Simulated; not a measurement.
# BaY2NiO5, r2SCAN: a self-consistent calculation at fixed positions

Program: an electronic-structure code (development build), plane waves with its own PAW datasets. The cell is strained, with displaced atoms. It was generated, and needn't be a real material.

## Input

Lengths are in Å, energies in eV and positions fractional. Keys for the starting density, mixing and convergence are left out.

```yaml
crystal:
  lattice:
    - [0.04014, 5.803505, 0.057605]
    - [3.725702, 0.026205, 0.081704]
    - [1.75993, 2.858245, -5.829711]
  atoms:
    - { symbol: Ba, position: [0.508825, 0.988765, 0.005174] }
    - { symbol: "Y", position: [0.245502, 0.191438, 0.582452] }
    - { symbol: "Y", position: [0.817965, 0.684964, 0.38319] }
    - { symbol: Ni, position: [0.992079, 0.50989, 0.00671] }
    - { symbol: O, position: [0.400913, 0.650769, 0.722117] }
    - { symbol: O, position: [0.892233, 0.660203, 0.679083] }
    - { symbol: O, position: [0.609955, 0.363916, 0.288338] }
    - { symbol: O, position: [0.089992, 0.365464, 0.300515] }
    - { symbol: O, position: [0.055042, 0.996543, 0.980729] }
kpoints:
  mp_grid: { grid: [4, 5, 3], shift: [0.0, 0.0, 0.0] }
magnetization:
  spin_polarized: false
scf:
  occupations: { method: tetrahedron }
  lower_state_search: "off"
hamiltonian:
  pseudopotentials: { kind: paw }
  xc: r2scan
basis:
  ecutwfc: 500
```

## Result

- Free energy: -22383.2065 eV per cell, -2487.0229 eV per atom (its zero depends on the PAW datasets)
- Valence electrons: 80
- k-points at the start of the run: 31
- Spin: not polarised

Electrons near each atom are the smooth valence density's integral over a sphere (radii in Å: Ba 1.40, Y 1.40, Ni 1.38, O 0.95). The spheres may overlap, only waves up to 11 Å⁻¹ are summed, and the values aren't ionic charges.

| Atom | Electrons |
|---|---|
| Ba 1 | 7.36 |
| Y 2 | 8.92 |
| Y 3 | 9.45 |
| Ni 4 | 17.97 |
| O 5 | 5.64 |
| O 6 | 5.63 |
| O 7 | 5.77 |
| O 8 | 5.77 |
| O 9 | 5.78 |

Long-wave Fourier components of the smooth valence density, as its integral over the cell times exp(-iG·r), in electrons:

| h k l | d, Å | Re | Im |
|---|---|---|---|
| 0 0 1 | 5.894 | 8.82 | -1.89 |
| 1 0 0 | 5.246 | 18.6 | -0.57 |
| 1 0 1 | 5.167 | 20.3 | -2.89 |
| 0 1 0 | 3.594 | -17.6 | 2.13 |
| 0 1 1 | 3.507 | -10.0 | 6.49 |
| 1 0 -1 | 3.283 | 4.00 | 1.83 |
| 1 0 2 | 3.225 | 7.80 | -1.42 |
| 1 1 1 | 3.153 | -2.08 | 2.86 |
| 1 -1 0 | 3.115 | -4.10 | -8.73 |
| 0 0 2 | 2.947 | 9.41 | 0.14 |
| 2 0 1 | 2.901 | 12.0 | -5.62 |
| 1 1 0 | 2.835 | -21.6 | -3.56 |
| 1 -1 1 | 2.783 | -20.4 | 4.38 |
| 0 1 -1 | 2.762 | 5.02 | -2.80 |

This state isn't known to be the ground state.
